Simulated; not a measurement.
# Ga2Al2Ca3, r2SCAN0: a self-consistent calculation at fixed positions

Program: an electronic-structure code (development build), plane waves with its own PAW datasets. The cell is a known structure type with other elements put in, at an estimated volume. It was generated, and needn't be a real material.

## Input

Lengths are in Å, energies in eV and positions fractional. Keys for the starting density, mixing and convergence are left out.

```yaml
crystal:
  lattice:
    - [0.0, 0.0, 4.630212]
    - [4.181613, 0.0, 0.0]
    - [2.090807, 9.26932, -2.315106]
  atoms:
    - { symbol: Ga, position: [0.3584, 0.6416, 0.7168] }
    - { symbol: Ga, position: [0.6416, 0.3584, 0.2832] }
    - { symbol: Al, position: [0.4351, 0.0649, 0.8702] }
    - { symbol: Al, position: [0.5649, 0.9351, 0.1298] }
    - { symbol: Ca, position: [0.0, 0.5, 0.0] }
    - { symbol: Ca, position: [0.1832, 0.8168, 0.3664] }
    - { symbol: Ca, position: [0.8168, 0.1832, 0.6336] }
kpoints:
  mp_grid: { grid: [3, 3, 1], shift: [0, 0, 0] }
magnetization:
  spin_polarized: false
scf:
  occupations: { method: fermi_dirac }
hamiltonian:
  pseudopotentials: { kind: paw }
  xc: r2scan0
basis:
  ecutwfc: 500
```

## Result

The hybrid ran on the mesh above. Its free energy and density were then corrected to a 4×5×2 mesh, by adding the change that an r2SCAN run showed between the two meshes.

- Free energy: -14125.7657 eV per cell, -2017.9665 eV per atom (its zero depends on the PAW datasets)
- Valence electrons: 62
- k-points at the start of the run: 5
- Spin: not polarised

Electrons near each atom are the smooth valence density's integral over a sphere (radii in Å: Ga 1.40, Al 1.40, Ca 1.40). The spheres may overlap, only waves up to 11 Å⁻¹ are summed, and the values aren't ionic charges.

| Atom | Electrons |
|---|---|
| Ga 1 | 12.05 |
| Ga 2 | 12.05 |
| Al 3 | 2.21 |
| Al 4 | 2.21 |
| Ca 5 | 8.32 |
| Ca 6 | 8.36 |
| Ca 7 | 8.36 |

Long-wave Fourier components of the smooth valence density, as its integral over the cell times exp(-iG·r), in electrons:

| h k l | d, Å | Re | Im |
|---|---|---|---|
| 0 0 1 | 9.269 | -4.69 | 0.00 |
| 0 0 2 | 4.635 | -14.5 | 0.00 |
| 1 0 0 | 4.492 | -3.29 | 0.00 |
| 1 0 -1 | 4.492 | -3.25 | 0.00 |
| 0 1 0 | 4.079 | -12.2 | 0.00 |
| 0 1 1 | 4.079 | -12.3 | 0.00 |
| 1 0 1 | 3.705 | 11.5 | 0.00 |
| 1 0 -2 | 3.705 | 11.5 | 0.00 |
| 0 1 2 | 3.463 | 0.22 | 0.00 |
| 0 1 -1 | 3.463 | 0.22 | 0.00 |
| 1 1 0 | 3.103 | 23.1 | 0.00 |
| 1 -1 -1 | 3.103 | 23.1 | 0.00 |
| 0 0 3 | 3.090 | 25.1 | 0.00 |
| 1 1 1 | 2.943 | -17.2 | 0.00 |

This state isn't known to be the ground state.
